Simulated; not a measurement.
# Nb2S4, LC-ωPBE: a self-consistent calculation at fixed positions

Program: an electronic-structure code (development build), plane waves with its own PAW datasets. The cell matches entry 1530015 of the Crystallography Open Database, at 1.040 times its volume per atom.

## Input

Lengths are in Å, energies in eV and positions fractional. Keys for the starting density, mixing and convergence are left out.

```yaml
crystal:
  lattice:
    - [3.39365143, 0.0, 0.0]
    - [-1.69682571, 2.93899331, 0.0]
    - [0.0, 0.0, 18.17376316]
  atoms:
    - { symbol: Nb, position: [0.6667, 0.3333, 0.25], spin: 1.0 }
    - { symbol: Nb, position: [0.3333, 0.6667, 0.75], spin: -1.0 }
    - { symbol: S, position: [0.0, 0.0, 0.1635] }
    - { symbol: S, position: [0.0, 0.0, 0.3365] }
    - { symbol: S, position: [0.0, 0.0, 0.6635] }
    - { symbol: S, position: [0.0, 0.0, 0.8365] }
kpoints:
  mp_grid: { grid: [6, 6, 1], shift: [0, 0, 0] }
magnetization:
  spin_polarized: true
scf:
  occupations: { method: gaussian, width: 0.1461 }
hamiltonian:
  pseudopotentials: { kind: paw }
  xc: lc_wpbe
basis:
  ecutwfc: 420
```

## Result

- Free energy: -12721.0352 eV per cell, -2120.1725 eV per atom (its zero depends on the PAW datasets)
- Energy extrapolated to zero smearing: -12721.0352 eV per cell
- Valence electrons: 50
- k-points at the start of the run: 13
- Spin: collinear
- Total spin moment of the cell: about 0.0 μB

Electrons near each atom are the smooth valence density's integral over a sphere (radii in Å: Nb 1.40, S 1.32). The spheres may overlap, only waves up to 11 Å⁻¹ are summed, and the values aren't ionic charges. The spin moments are the program's own, from other spheres that don't overlap.

| Atom | Electrons | Spin moment, μB |
|---|---|---|
| Nb 1 | 11.22 | 0.63 |
| Nb 2 | 11.22 | -0.63 |
| S 3 | 5.43 | -0.04 |
| S 4 | 5.43 | -0.04 |
| S 5 | 5.43 | 0.04 |
| S 6 | 5.43 | 0.04 |

Long-wave Fourier components of the smooth valence density, as its integral over the cell times exp(-iG·r), in electrons:

| h k l | d, Å | Re | Im |
|---|---|---|---|
| 0 0 2 | 9.087 | -33.8 | 0.00 |
| 0 0 4 | 4.543 | 9.20 | 0.00 |
| 0 0 6 | 3.029 | -2.79 | 0.00 |
| 0 1 0 | 2.939 | 3.76 | 0.00 |
| 1 0 0 | 2.939 | 3.76 | 0.00 |
| 1 -1 0 | 2.939 | 3.75 | 0.00 |
| 0 1 1 | 2.901 | -11.1 | 0.00 |
| 0 1 -1 | 2.901 | 11.1 | 0.00 |
| 1 0 1 | 2.901 | 11.1 | 0.00 |
| 1 0 -1 | 2.901 | -11.1 | 0.00 |
| 1 -1 1 | 2.901 | -11.1 | 0.00 |
| 1 -1 -1 | 2.901 | 11.1 | 0.00 |
| 0 1 2 | 2.796 | 1.70 | 0.00 |
| 0 1 -2 | 2.796 | 1.70 | 0.00 |

This state isn't known to be the ground state.
